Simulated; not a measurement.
# RbF3V, r2SCANh: a self-consistent calculation at fixed positions

Program: an electronic-structure code (development build), plane waves with its own PAW datasets. The cell is a known structure type with other elements put in, then strained and with its atoms displaced. It was generated, and needn't be a real material.

## Input

Lengths are in Å, energies in eV and positions fractional. Keys for the starting density, mixing and convergence are left out.

```yaml
crystal:
  lattice:
    - [4.171442, 0.039441, 0.025089]
    - [0.039441, 4.16688, -0.011599]
    - [0.025089, -0.011599, 4.196831]
  atoms:
    - { symbol: Rb, position: [0.983794, 0.990207, 0.985425], spin: 0.0 }
    - { symbol: F, position: [0.474247, 0.486285, 0.060651], spin: 0.0 }
    - { symbol: F, position: [0.010886, 0.533129, 0.525397], spin: 0.0 }
    - { symbol: F, position: [0.442039, 0.069748, 0.519676], spin: 0.0 }
    - { symbol: V, position: [0.527981, 0.555712, 0.515762], spin: 2.0 }
kpoints:
  mp_grid: { grid: [3, 3, 3], shift: [0, 0, 0] }
magnetization:
  spin_polarized: true
scf:
  occupations: { method: fermi_dirac }
hamiltonian:
  pseudopotentials: { kind: paw }
  xc: r2scanh
basis:
  ecutwfc: 500
```

## Result

The hybrid ran on the mesh above. Its free energy and density were then corrected to a 4×4×4 mesh, by adding the change that an r2SCAN run showed between the two meshes.

- Free energy: -8629.5842 eV per cell, -1725.9168 eV per atom (its zero depends on the PAW datasets)
- Valence electrons: 43
- k-points at the start of the run: 14
- Spin: collinear
- Total spin moment of the cell: about 3.0 μB

Electrons near each atom are the smooth valence density's integral over a sphere (radii in Å: Rb 1.40, F 0.96, V 1.40). The spheres may overlap, only waves up to 11 Å⁻¹ are summed, and the values aren't ionic charges. The spin moments are the program's own, from other spheres that don't overlap.

| Atom | Electrons | Spin moment, μB |
|---|---|---|
| Rb 1 | 7.49 | 0.01 |
| F 2 | 6.78 | 0.03 |
| F 3 | 6.78 | 0.03 |
| F 4 | 6.77 | 0.02 |
| V 5 | 12.26 | 2.15 |

Long-wave Fourier components of the smooth valence density, as its integral over the cell times exp(-iG·r), in electrons:

| h k l | d, Å | Re | Im |
|---|---|---|---|
| 0 0 1 | 4.197 | -10.8 | 0.94 |
| 1 0 0 | 4.171 | -9.85 | -1.35 |
| 0 1 0 | 4.166 | -10.3 | 1.86 |
| 1 0 1 | 2.976 | 6.67 | 2.30 |
| 1 1 0 | 2.976 | 5.80 | -0.25 |
| 0 1 -1 | 2.965 | 7.49 | -3.26 |
| 0 1 1 | 2.948 | 6.71 | -0.42 |
| 1 0 -1 | 2.941 | 6.98 | -1.38 |
| 1 -1 0 | 2.920 | 8.37 | -2.71 |
| 1 1 1 | 2.433 | 11.0 | 1.34 |
| 1 1 -1 | 2.422 | 9.97 | 5.73 |
| 1 -1 1 | 2.411 | 8.93 | 1.33 |
| 1 -1 -1 | 2.383 | 7.75 | 5.29 |
| 0 0 2 | 2.098 | 19.3 | -6.15 |

This state isn't known to be the ground state. A hybrid can settle in a wrong state on a partly filled d or f shell, so these values are doubtful.
